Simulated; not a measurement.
# Ce4Sb4Au4, PBE: a self-consistent calculation at fixed positions

Program: an electronic-structure code (development build), plane waves with its own PAW datasets. The cell is disordered. It was generated, and needn't be a real material.

## Input

Lengths are in Å, energies in eV and positions fractional. Keys for the starting density, mixing and convergence are left out.

```yaml
crystal:
  lattice:
    - [7.280536, -0.642462, -0.110375]
    - [0.801598, 7.380571, 0.134765]
    - [0.107731, 1.294014, 6.191548]
  atoms:
    - { symbol: Ce, position: [0.234157, 0.696212, 0.613407] }
    - { symbol: Ce, position: [0.630304, 0.950182, 0.682358] }
    - { symbol: Sb, position: [0.892204, 0.805494, 0.296927] }
    - { symbol: Sb, position: [0.907507, 0.652179, 0.940214] }
    - { symbol: Sb, position: [0.48974, 0.190452, 0.989534] }
    - { symbol: Sb, position: [0.59386, 0.4225, 0.601256] }
    - { symbol: Au, position: [0.174209, 0.897741, 0.986944] }
    - { symbol: Au, position: [0.214371, 0.089537, 0.298657] }
    - { symbol: Au, position: [0.257933, 0.257782, 0.635502] }
    - { symbol: Au, position: [0.519343, 0.848969, 0.250527] }
    - { symbol: Ce, position: [0.326594, 0.502107, 0.17126] }
    - { symbol: Ce, position: [0.912119, 0.23593, 0.927666] }
kpoints:
  mp_grid: { grid: [3, 3, 3], shift: [0.5, 0.0, 0.5] }
magnetization:
  spin_polarized: false
scf:
  occupations: { method: fermi_dirac }
  lower_state_search: "off"
hamiltonian:
  pseudopotentials: { kind: paw }
  xc: pbe
basis:
  ecutwfc: 420
```

## Result

- Free energy: -104840.9885 eV per cell, -8736.7490 eV per atom (its zero depends on the PAW datasets)
- Energy extrapolated to zero smearing: -104840.4360 eV per cell
- Valence electrons: 184
- k-points at the start of the run: 14
- Spin: not polarised

Electrons near each atom are the smooth valence density's integral over a sphere (radii in Å: Ce 1.40, Sb 1.40, Au 1.40). The spheres may overlap, only waves up to 11 Å⁻¹ are summed, and the values aren't ionic charges.

| Atom | Electrons |
|---|---|
| Ce 1 | 9.38 |
| Ce 2 | 9.34 |
| Sb 3 | 13.17 |
| Sb 4 | 13.26 |
| Sb 5 | 13.33 |
| Sb 6 | 13.19 |
| Au 7 | 17.96 |
| Au 8 | 17.92 |
| Au 9 | 17.92 |
| Au 10 | 17.95 |
| Ce 11 | 9.36 |
| Ce 12 | 9.35 |

Long-wave Fourier components of the smooth valence density, as its integral over the cell times exp(-iG·r), in electrons:

| h k l | d, Å | Re | Im |
|---|---|---|---|
| 1 0 0 | 7.307 | -11.1 | -31.5 |
| 0 1 0 | 7.236 | 24.8 | 5.38 |
| 0 0 1 | 6.166 | 13.2 | -7.44 |
| 0 1 1 | 5.316 | 34.2 | -14.1 |
| 1 1 0 | 5.204 | -16.8 | 1.81 |
| 1 -1 0 | 5.081 | 17.4 | -29.6 |
| 1 0 -1 | 4.761 | 22.1 | 0.79 |
| 1 0 1 | 4.665 | 8.07 | 4.92 |
| 1 -1 -1 | 4.299 | -26.3 | -8.08 |
| 1 1 1 | 4.298 | -8.04 | 11.0 |
| 0 1 -1 | 4.248 | -12.5 | 28.4 |
| 1 1 -1 | 3.719 | 17.2 | -4.62 |
| 2 0 0 | 3.653 | -7.10 | -4.54 |
| 1 -1 1 | 3.628 | -14.5 | -25.1 |

This state isn't known to be the ground state.
